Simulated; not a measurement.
# CsHgI3, HSE06: a self-consistent calculation at fixed positions

Program: an electronic-structure code (development build), plane waves with its own PAW datasets. The cell is a known structure type with other elements put in, then strained and with its atoms displaced. It was generated, and needn't be a real material.

## Input

Lengths are in Å, energies in eV and positions fractional. Keys for the starting density, mixing and convergence are left out.

```yaml
crystal:
  lattice:
    - [5.828771, -0.141094, -0.051806]
    - [-0.141094, 6.024063, -0.019087]
    - [-0.051806, -0.019087, 5.604543]
  atoms:
    - { symbol: Cs, position: [0.957217, 0.026327, 0.956007] }
    - { symbol: Hg, position: [0.496269, 0.448346, 0.477012] }
    - { symbol: I, position: [0.00624, 0.525589, 0.501199] }
    - { symbol: I, position: [0.455249, 0.984931, 0.49894] }
    - { symbol: I, position: [0.51719, 0.457365, 0.009593] }
kpoints:
  mp_grid: { grid: [2, 2, 2], shift: [0, 0, 0] }
magnetization:
  spin_polarized: false
scf:
  occupations: { method: cold, width: 0.0718 }
hamiltonian:
  pseudopotentials: { kind: paw }
  xc: hse06
basis:
  ecutwfc: 420
```

## Result

The hybrid ran on the mesh above. Its free energy and density were then corrected to a 3×3×3 mesh, by adding the change that a PBE run showed between the two meshes.

- Free energy: -42048.7291 eV per cell, -8409.7458 eV per atom (its zero depends on the PAW datasets)
- Valence electrons: 80
- k-points at the start of the run: 8
- Spin: not polarised

Electrons near each atom are the smooth valence density's integral over a sphere (radii in Å: Cs 1.40, Hg 1.40, I 1.40). The spheres may overlap, only waves up to 11 Å⁻¹ are summed, and the values aren't ionic charges.

| Atom | Electrons |
|---|---|
| Cs 1 | 6.69 |
| Hg 2 | 18.58 |
| I 3 | 15.12 |
| I 4 | 15.14 |
| I 5 | 15.18 |

Long-wave Fourier components of the smooth valence density, as its integral over the cell times exp(-iG·r), in electrons:

| h k l | d, Å | Re | Im |
|---|---|---|---|
| 0 1 0 | 6.019 | -24.1 | -6.80 |
| 1 0 0 | 5.823 | -25.0 | -1.75 |
| 0 0 1 | 5.604 | -25.4 | -1.60 |
| 1 -1 0 | 4.288 | 5.79 | -11.2 |
| 0 1 -1 | 4.116 | 7.21 | -6.45 |
| 1 1 0 | 4.089 | 7.30 | 5.55 |
| 0 1 1 | 4.087 | 5.79 | 1.44 |
| 1 0 -1 | 4.075 | 6.75 | 2.52 |
| 1 0 1 | 4.001 | 6.00 | 11.1 |
| 1 -1 -1 | 3.420 | 24.2 | 6.51 |
| 1 -1 1 | 3.392 | 21.5 | 3.25 |
| 1 1 -1 | 3.331 | 22.2 | 0.93 |
| 1 1 1 | 3.275 | 23.1 | -2.13 |
| 0 2 0 | 3.009 | 41.1 | 10.5 |

This state isn't known to be the ground state.
